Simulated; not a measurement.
# BeTe, a composed functional: a self-consistent calculation at fixed positions

Program: an electronic-structure code (development build), plane waves with its own PAW datasets. The cell is a known structure type with other elements put in, at an estimated volume, with no exact symmetry. It was generated, and needn't be a real material.

## Input

Lengths are in Å, energies in eV and positions fractional. Keys for the starting density, mixing and convergence are left out.

```yaml
crystal:
  lattice:
    - [-0.01389877, 2.75332318, 2.68253058]
    - [2.69227528, 0.01250086, 2.65612996]
    - [2.66716748, 2.70181575, 0.03760866]
  atoms:
    - { symbol: Be, position: [0.00413, 0.00409, 0.015631] }
    - { symbol: Te, position: [0.245828, 0.256411, 0.250563] }
kpoints:
  mp_grid: { grid: [6, 6, 6], shift: [0.5, 0.0, 0.0] }
magnetization:
  spin_polarized: false
scf:
  occupations: { method: fermi_dirac }
  lower_state_search: "off"
hamiltonian:
  pseudopotentials: { kind: paw }
  xc: { exchange: rpbe, correlation: lyp }
basis:
  ecutwfc: 420
```

## Result

- Free energy: -7078.6067 eV per cell, -3539.3034 eV per atom (its zero depends on the PAW datasets)
- Energy extrapolated to zero smearing: -7078.6067 eV per cell
- Valence electrons: 18
- k-points at the start of the run: 108
- Spin: not polarised

Electrons near each atom are the smooth valence density's integral over a sphere (radii in Å: Be 1.31, Te 1.40). The spheres may overlap, only waves up to 11 Å⁻¹ are summed, and the values aren't ionic charges.

| Atom | Electrons |
|---|---|
| Be 1 | 2.32 |
| Te 2 | 14.46 |

Long-wave Fourier components of the smooth valence density, as its integral over the cell times exp(-iG·r), in electrons:

| h k l | d, Å | Re | Im |
|---|---|---|---|
| 1 0 0 | 3.136 | 0.97 | -9.84 |
| 1 1 1 | 3.115 | 0.87 | 9.68 |
| 0 1 0 | 3.095 | 0.30 | -9.73 |
| 0 0 1 | 3.057 | 0.63 | -9.68 |
| 1 0 1 | 2.720 | -8.17 | -0.25 |
| 0 1 1 | 2.686 | -8.07 | 0.33 |
| 1 1 0 | 2.650 | -7.97 | 0.09 |
| 1 -1 0 | 1.925 | 5.68 | 0.37 |
| 2 1 1 | 1.921 | 5.66 | 0.03 |
| 1 1 2 | 1.898 | 5.55 | -0.12 |
| 1 2 1 | 1.891 | 5.50 | -0.32 |
| 1 0 -1 | 1.882 | 5.51 | 0.16 |
| 0 1 -1 | 1.876 | 5.46 | -0.20 |
| 2 0 1 | 1.652 | -0.33 | 4.42 |

This state isn't known to be the ground state.
